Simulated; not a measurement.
# Fe2Rb2S4, r2SCAN: a self-consistent calculation at fixed positions

Program: an electronic-structure code (development build), plane waves with its own PAW datasets. The cell matches entry 1008341 of the Crystallography Open Database, at 1.004 times its volume per atom.

## Input

Lengths are in Å, energies in eV and positions fractional. Keys for the starting density, mixing and convergence are left out.

```yaml
crystal:
  lattice:
    - [3.62686618, 5.88808834, 0.0]
    - [3.62686618, -5.88808834, 0.0]
    - [2.045943, 0.0, -5.06388613]
  atoms:
    - { symbol: Fe, position: [0.0, 0.0, 0.75], spin: 4.0 }
    - { symbol: Fe, position: [0.0, 0.0, 0.25], spin: 4.0 }
    - { symbol: Rb, position: [0.355, 0.645, 0.75] }
    - { symbol: Rb, position: [0.645, 0.355, 0.25] }
    - { symbol: S, position: [0.312, 0.106, 0.9] }
    - { symbol: S, position: [0.894, 0.688, 0.6] }
    - { symbol: S, position: [0.688, 0.894, 0.1] }
    - { symbol: S, position: [0.106, 0.312, 0.4] }
kpoints:
  mp_grid: { grid: [3, 3, 4], shift: [0.0, 0.0, 0.0] }
magnetization:
  spin_polarized: true
scf:
  occupations: { method: tetrahedron }
hamiltonian:
  pseudopotentials: { kind: paw }
  xc: r2scan
basis:
  ecutwfc: 500
```

## Result

- Free energy: -19159.2130 eV per cell, -2394.9016 eV per atom (its zero depends on the PAW datasets)
- Valence electrons: 74
- k-points at the start of the run: 19 (the crystal's symmetry wasn't imposed)
- Spin: collinear
- Total spin moment of the cell: about 0.0 μB

Electrons near each atom are the smooth valence density's integral over a sphere (radii in Å: Fe 1.40, Rb 1.40, S 1.32). The spheres may overlap, only waves up to 11 Å⁻¹ are summed, and the values aren't ionic charges. The spin moments are the program's own, from other spheres that don't overlap.

| Atom | Electrons | Spin moment, μB |
|---|---|---|
| Fe 1 | 15.57 | -3.40 |
| Fe 2 | 15.57 | 3.40 |
| Rb 3 | 7.46 | 0.00 |
| Rb 4 | 7.46 | 0.00 |
| S 5 | 5.35 | 0.00 |
| S 6 | 5.35 | 0.00 |
| S 7 | 5.35 | -0.01 |
| S 8 | 5.35 | -0.01 |

Long-wave Fourier components of the smooth valence density, as its integral over the cell times exp(-iG·r), in electrons:

| h k l | d, Å | Re | Im |
|---|---|---|---|
| 1 -1 0 | 5.888 | 30.6 | 0.00 |
| 0 1 0 | 5.840 | 24.0 | 0.00 |
| 1 0 0 | 5.840 | 24.0 | 0.00 |
| 0 1 1 | 4.646 | -3.09 | 0.00 |
| 1 0 1 | 4.646 | 3.09 | 0.00 |
| 1 -1 1 | 3.839 | -2.07 | 0.00 |
| 1 -1 -1 | 3.839 | 2.07 | 0.00 |
| 1 -2 0 | 3.390 | 31.5 | 0.00 |
| 2 -1 0 | 3.390 | 31.5 | 0.00 |
| 1 1 0 | 3.363 | 22.5 | 0.00 |
| 0 1 -1 | 3.328 | 14.5 | 0.00 |
| 1 0 -1 | 3.328 | -14.5 | 0.00 |
| 1 -2 -1 | 3.101 | 3.09 | 0.00 |
| 2 -1 1 | 3.101 | -3.09 | 0.00 |

This state isn't known to be the ground state.
